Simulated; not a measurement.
# Ni2LiSn, PBE: a self-consistent calculation at fixed positions

Program: an electronic-structure code (development build), plane waves with its own PAW datasets. The cell is strained, with displaced atoms. It was generated, and needn't be a real material.

## Input

Lengths are in Å, energies in eV and positions fractional. Keys for the starting density, mixing and convergence are left out.

```yaml
crystal:
  lattice:
    - [-0.01148, 2.919555, 2.800644]
    - [2.863676, -0.085981, 2.875145]
    - [2.912236, 3.042617, -0.134542]
  atoms:
    - { symbol: Ni, position: [0.279985, 0.269116, 0.215096] }
    - { symbol: Ni, position: [0.751749, 0.771544, 0.727709] }
    - { symbol: Li, position: [0.510186, 0.498927, 0.51575] }
    - { symbol: Sn, position: [0.030135, 0.981586, 0.963393] }
kpoints:
  mp_grid: { grid: [5, 5, 5], shift: [0.5, 0.0, 0.5] }
magnetization:
  spin_polarized: false
scf:
  occupations: { method: gaussian, width: 0.0107 }
  lower_state_search: "off"
hamiltonian:
  pseudopotentials: { kind: paw }
  xc: pbe
basis:
  ecutwfc: 420
```

## Result

- Free energy: -17908.9652 eV per cell, -4477.2413 eV per atom (its zero depends on the PAW datasets)
- Energy extrapolated to zero smearing: -17908.9649 eV per cell
- Valence electrons: 53
- k-points at the start of the run: 63
- Spin: not polarised

Electrons near each atom are the smooth valence density's integral over a sphere (radii in Å: Ni 1.38, Li 1.40, Sn 1.40). The spheres may overlap, only waves up to 11 Å⁻¹ are summed, and the values aren't ionic charges.

| Atom | Electrons |
|---|---|
| Ni 1 | 17.77 |
| Ni 2 | 17.82 |
| Li 3 | 3.33 |
| Sn 4 | 12.71 |

Long-wave Fourier components of the smooth valence density, as its integral over the cell times exp(-iG·r), in electrons:

| h k l | d, Å | Re | Im |
|---|---|---|---|
| 0 0 1 | 3.510 | 8.06 | 2.53 |
| 0 1 0 | 3.432 | 7.18 | 1.01 |
| 1 0 0 | 3.324 | 4.13 | -1.29 |
| 1 1 1 | 3.304 | 7.89 | 1.64 |
| 1 0 1 | 3.018 | -17.2 | -2.18 |
| 1 1 0 | 2.899 | -16.3 | 5.36 |
| 0 1 1 | 2.893 | -17.4 | 1.14 |
| 0 1 -1 | 2.168 | 28.6 | -7.26 |
| 1 1 2 | 2.101 | 28.2 | 4.57 |
| 1 -1 0 | 2.077 | 28.2 | -1.14 |
| 1 0 -1 | 2.069 | 27.0 | -8.05 |
| 1 2 1 | 2.028 | 27.4 | -2.51 |
| 2 1 1 | 2.021 | 27.4 | -3.58 |
| 1 0 2 | 1.853 | 3.30 | 1.65 |

This state isn't known to be the ground state.
